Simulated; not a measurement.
# Si2DyPd2, PBE: a self-consistent calculation at fixed positions

Program: an electronic-structure code (development build), plane waves with its own PAW datasets. The cell is a known structure type with other elements put in, at an estimated volume. It was generated, and needn't be a real material.

## Input

Lengths are in Å, energies in eV and positions fractional. Keys for the starting density, mixing and convergence are left out.

```yaml
crystal:
  lattice:
    - [0.0, 4.040917, 0.0]
    - [4.040917, 0.0, 0.0]
    - [2.020459, 2.020459, -4.861938]
  atoms:
    - { symbol: Si, position: [0.39, 0.39, 0.22] }
    - { symbol: Si, position: [0.61, 0.61, 0.78] }
    - { symbol: Dy, position: [0.0, 0.0, 0.0] }
    - { symbol: Pd, position: [0.75, 0.25, 0.5] }
    - { symbol: Pd, position: [0.25, 0.75, 0.5] }
kpoints:
  mp_grid: { grid: [5, 5, 4], shift: [0.5, 0.5, 0.0] }
magnetization:
  spin_polarized: false
scf:
  occupations: { method: fermi_dirac }
  lower_state_search: "off"
hamiltonian:
  pseudopotentials: { kind: paw }
  xc: pbe
basis:
  ecutwfc: 420
```

## Result

- Free energy: -25823.2517 eV per cell, -5164.6503 eV per atom (its zero depends on the PAW datasets)
- Energy extrapolated to zero smearing: -25822.8532 eV per cell
- Valence electrons: 64
- k-points at the start of the run: 33
- Spin: not polarised

Electrons near each atom are the smooth valence density's integral over a sphere (radii in Å: Si 1.40, Dy 1.40, Pd 1.40). The spheres may overlap, only waves up to 11 Å⁻¹ are summed, and the values aren't ionic charges.

| Atom | Electrons |
|---|---|
| Si 1 | 3.98 |
| Si 2 | 3.98 |
| Dy 3 | 17.96 |
| Pd 4 | 17.65 |
| Pd 5 | 17.65 |

Long-wave Fourier components of the smooth valence density, as its integral over the cell times exp(-iG·r), in electrons:

| h k l | d, Å | Re | Im |
|---|---|---|---|
| 0 0 1 | 4.862 | -12.8 | 0.00 |
| 0 1 0 | 3.732 | 11.7 | 0.00 |
| 0 1 1 | 3.732 | 11.7 | 0.00 |
| 1 0 0 | 3.732 | 11.7 | 0.00 |
| 1 0 1 | 3.732 | 11.7 | 0.00 |
| 1 1 1 | 2.857 | -8.30 | 0.00 |
| 1 -1 0 | 2.857 | -8.30 | 0.00 |
| 0 1 -1 | 2.528 | 11.5 | 0.00 |
| 1 0 -1 | 2.528 | 11.5 | 0.00 |
| 0 1 2 | 2.528 | 11.5 | 0.00 |
| 1 0 2 | 2.528 | 11.5 | 0.00 |
| 1 1 0 | 2.463 | 30.3 | 0.00 |
| 1 -1 1 | 2.463 | 30.3 | 0.00 |
| 1 -1 -1 | 2.463 | 30.3 | 0.00 |

This state isn't known to be the ground state.
